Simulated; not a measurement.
# Ca2IP, a composed functional: a self-consistent calculation at fixed positions

Program: an electronic-structure code (development build), plane waves with its own PAW datasets. The cell is strained, with displaced atoms. It was generated, and needn't be a real material.

## Input

Lengths are in Å, energies in eV and positions fractional. Keys for the starting density, mixing and convergence are left out.

```yaml
crystal:
  lattice:
    - [4.214107, 0.012864, 0.015732]
    - [-2.095912, 3.632815, -0.0152]
    - [-2.076342, 1.192116, 7.270223]
  atoms:
    - { symbol: Ca, position: [0.245076, 0.768017, 0.695488] }
    - { symbol: Ca, position: [0.74635, 0.247505, 0.295711] }
    - { symbol: I, position: [0.028013, 0.028573, 0.011598] }
    - { symbol: P, position: [0.475858, 0.472767, 0.538575] }
kpoints:
  mp_grid: { grid: [3, 3, 2], shift: [0, 0, 0] }
magnetization:
  spin_polarized: false
scf:
  occupations: { method: fermi_dirac }
hamiltonian:
  pseudopotentials: { kind: paw }
  xc:
    exchange: hjs_pbesol
    correlation: pbesol
    exx: { coeff: 0.231, omega: 0.294 }
basis:
  ecutwfc: 420
```

## Result

The hybrid ran on the mesh above. Its free energy and density were then corrected to a 5×5×3 mesh, by adding the change that a PBEsol run showed between the two meshes.

- Free energy: -11808.2499 eV per cell, -2952.0625 eV per atom (its zero depends on the PAW datasets)
- Valence electrons: 42
- k-points at the start of the run: 10
- Spin: not polarised

Electrons near each atom are the smooth valence density's integral over a sphere (radii in Å: Ca 1.40, I 1.40, P 1.39). The spheres may overlap, only waves up to 11 Å⁻¹ are summed, and the values aren't ionic charges.

| Atom | Electrons |
|---|---|
| Ca 1 | 8.57 |
| Ca 2 | 8.38 |
| I 3 | 15.18 |
| P 4 | 4.59 |

Long-wave Fourier components of the smooth valence density, as the integral over the cell of the density times exp(-iG·r), in electrons:

| h k l | d, Å | Re | Im |
|---|---|---|---|
| 0 0 1 | 7.280 | 5.49 | -0.16 |
| 0 0 2 | 3.640 | 3.64 | -3.60 |
| 1 0 0 | 3.609 | 8.90 | -2.50 |
| 0 1 0 | 3.592 | 9.66 | -2.58 |
| 1 -1 -1 | 3.583 | 12.1 | 0.45 |
| 1 0 -1 | 3.463 | 1.72 | -0.19 |
| 1 -1 0 | 3.460 | 1.43 | -0.96 |
| 0 1 1 | 3.448 | 1.37 | -2.77 |
| 1 0 1 | 3.045 | 22.6 | -2.09 |
| 0 1 -1 | 3.034 | 22.3 | -1.10 |
| 1 -1 -2 | 3.015 | 21.2 | 2.56 |
| 1 -1 1 | 2.807 | 12.0 | 0.10 |
| 1 0 -2 | 2.798 | 14.5 | -1.33 |
| 0 1 2 | 2.791 | 13.2 | -2.58 |

This state isn't known to be the ground state.
